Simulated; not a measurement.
# TeAg2V3Se6, a composed functional: a self-consistent calculation at fixed positions

Program: an electronic-structure code (development build), plane waves with its own PAW datasets. The cell is a known structure type with other elements put in, at an estimated volume. It was generated, and needn't be a real material.

## Input

Lengths are in Å, energies in eV and positions fractional. Keys for the starting density, mixing and convergence are left out.

```yaml
crystal:
  lattice:
    - [2.883898, 4.995058, 0.0]
    - [-2.883898, 4.995058, 0.0]
    - [0.0, 0.0, 8.362768]
  atoms:
    - { symbol: Te, position: [0.0, 0.0, 0.0] }
    - { symbol: Ag, position: [0.3333, 0.3334, 0.0] }
    - { symbol: Ag, position: [0.6667, 0.6666, 0.0] }
    - { symbol: V, position: [0.3409, 0.6591, 0.5] }
    - { symbol: V, position: [0.6591, 0.0, 0.5] }
    - { symbol: V, position: [0.0, 0.3409, 0.5] }
    - { symbol: Se, position: [0.6667, 0.6666, 0.3153] }
    - { symbol: Se, position: [0.6666, 0.6667, 0.6847] }
    - { symbol: Se, position: [0.3333, 0.3334, 0.3153] }
    - { symbol: Se, position: [0.3333, 0.3333, 0.6847] }
    - { symbol: Se, position: [0.0, 0.0, 0.3254] }
    - { symbol: Se, position: [0.0, 0.0, 0.6746] }
kpoints:
  mp_grid: { grid: [4, 4, 2], shift: [0.0, 0.0, 0.5] }
magnetization:
  spin_polarized: false
scf:
  occupations: { method: fermi_dirac }
  lower_state_search: "off"
hamiltonian:
  pseudopotentials: { kind: paw }
  xc: { exchange: pbe, correlation: pbe }
basis:
  ecutwfc: 420
```

## Result

- Free energy: -63719.1368 eV per cell, -5309.9281 eV per atom (its zero depends on the PAW datasets)
- Energy extrapolated to zero smearing: -63719.0453 eV per cell
- Valence electrons: 189
- k-points at the start of the run: 10
- Spin: not polarised

Electrons near each atom are the smooth valence density's integral over a sphere (radii in Å: Te 1.40, Ag 1.40, V 1.40, Se 1.40). The spheres may overlap, only waves up to 11 Å⁻¹ are summed, and the values aren't ionic charges.

| Atom | Electrons |
|---|---|
| Te 1 | 14.01 |
| Ag 2 | 17.95 |
| Ag 3 | 17.95 |
| V 4 | 12.53 |
| V 5 | 12.53 |
| V 6 | 12.53 |
| Se 7 | 15.22 |
| Se 8 | 15.22 |
| Se 9 | 15.22 |
| Se 10 | 15.22 |
| Se 11 | 15.22 |
| Se 12 | 15.22 |

Long-wave Fourier components of the smooth valence density, as its integral over the cell times exp(-iG·r), in electrons:

| h k l | d, Å | Re | Im |
|---|---|---|---|
| 0 0 1 | 8.363 | -23.7 | 0.00 |
| 1 0 0 | 4.995 | -4.28 | 0.00 |
| 1 1 0 | 4.995 | -4.28 | 0.00 |
| 0 1 0 | 4.995 | -4.30 | 0.00 |
| 1 0 1 | 4.288 | -4.02 | 0.00 |
| 1 0 -1 | 4.288 | -4.03 | 0.01 |
| 1 1 1 | 4.288 | -4.02 | 0.00 |
| 1 1 -1 | 4.288 | -4.03 | 0.01 |
| 0 1 1 | 4.288 | -4.04 | 0.01 |
| 0 1 -1 | 4.288 | -4.04 | -0.01 |
| 0 0 2 | 4.181 | 22.4 | 0.00 |
| 1 0 2 | 3.206 | -1.76 | 0.01 |
| 1 0 -2 | 3.206 | -1.75 | 0.00 |
| 1 1 2 | 3.206 | -1.76 | 0.01 |

This state isn't known to be the ground state.
